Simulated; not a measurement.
# U2Pt2, r2SCAN +U: a self-consistent calculation at fixed positions

Program: an electronic-structure code (development build), plane waves with its own PAW datasets. The cell matches entry 1522357 of the Crystallography Open Database, at 1.028 times its volume per atom.

## Input

Lengths are in Å, energies in eV and positions fractional. Keys for the starting density, mixing and convergence are left out.

```yaml
crystal:
  lattice:
    - [1.86863743, 5.44594523, 0.0]
    - [1.86863743, -5.44594523, 0.0]
    - [0.0, 0.0, -4.43164297]
  atoms:
    - { symbol: U, position: [0.138, 0.862, 0.75] }
    - { symbol: U, position: [0.862, 0.138, 0.25] }
    - { symbol: Pt, position: [0.4111, 0.5889, 0.75] }
    - { symbol: Pt, position: [0.5889, 0.4111, 0.25] }
kpoints:
  mp_grid: { grid: [5, 5, 4], shift: [0.5, 0.5, 0.5] }
magnetization:
  spin_polarized: true
scf:
  occupations: { method: fermi_dirac }
hamiltonian:
  pseudopotentials: { kind: paw }
  xc: r2scan
  hubbard:
    projectors: all-electron-ortho-atomic
    sites: [{ species: U, l: f, u_eff: 3.16 }]
basis:
  ecutwfc: 500
```

## Result

- Free energy: -53273.2698 eV per cell, -13318.3174 eV per atom (its zero depends on the PAW datasets)
- Energy extrapolated to zero smearing: -53273.2324 eV per cell
- Valence electrons: 64
- k-points at the start of the run: 18
- Spin: collinear
- Total spin moment of the cell: about 6.3 μB

Electrons near each atom are the smooth valence density's integral over a sphere (radii in Å: U 1.40, Pt 1.40). The spheres may overlap, only waves up to 11 Å⁻¹ are summed, and the values aren't ionic charges. The spin moments are the program's own, from other spheres that don't overlap.

| Atom | Electrons | Spin moment, μB |
|---|---|---|
| U 1 | 11.02 | 2.71 |
| U 2 | 11.02 | 2.71 |
| Pt 3 | 17.22 | -0.02 |
| Pt 4 | 17.22 | -0.02 |

Long-wave Fourier components of the smooth valence density, as the integral over the cell of the density times exp(-iG·r), in electrons:

| h k l | d, Å | Re | Im |
|---|---|---|---|
| 1 -1 0 | 5.446 | 10.1 | 0.00 |
| 0 1 0 | 3.535 | -12.0 | 0.00 |
| 1 0 0 | 3.535 | -12.0 | 0.00 |
| 1 -1 1 | 3.437 | -8.66 | 0.00 |
| 1 -1 -1 | 3.437 | 8.66 | 0.00 |
| 0 1 1 | 2.764 | -18.1 | 0.00 |
| 0 1 -1 | 2.764 | 18.1 | 0.00 |
| 1 0 1 | 2.764 | 18.1 | 0.00 |
| 1 0 -1 | 2.764 | -18.1 | 0.00 |
| 2 -2 0 | 2.723 | -21.3 | 0.00 |
| 1 -2 0 | 2.604 | -5.37 | 0.00 |
| 2 -1 0 | 2.604 | -5.37 | 0.00 |
| 2 -2 1 | 2.320 | -14.8 | 0.00 |
| 2 -2 -1 | 2.320 | 14.8 | 0.00 |

This state isn't known to be the ground state. An open f shell has many self-consistent states, and a run often ends in a higher one.
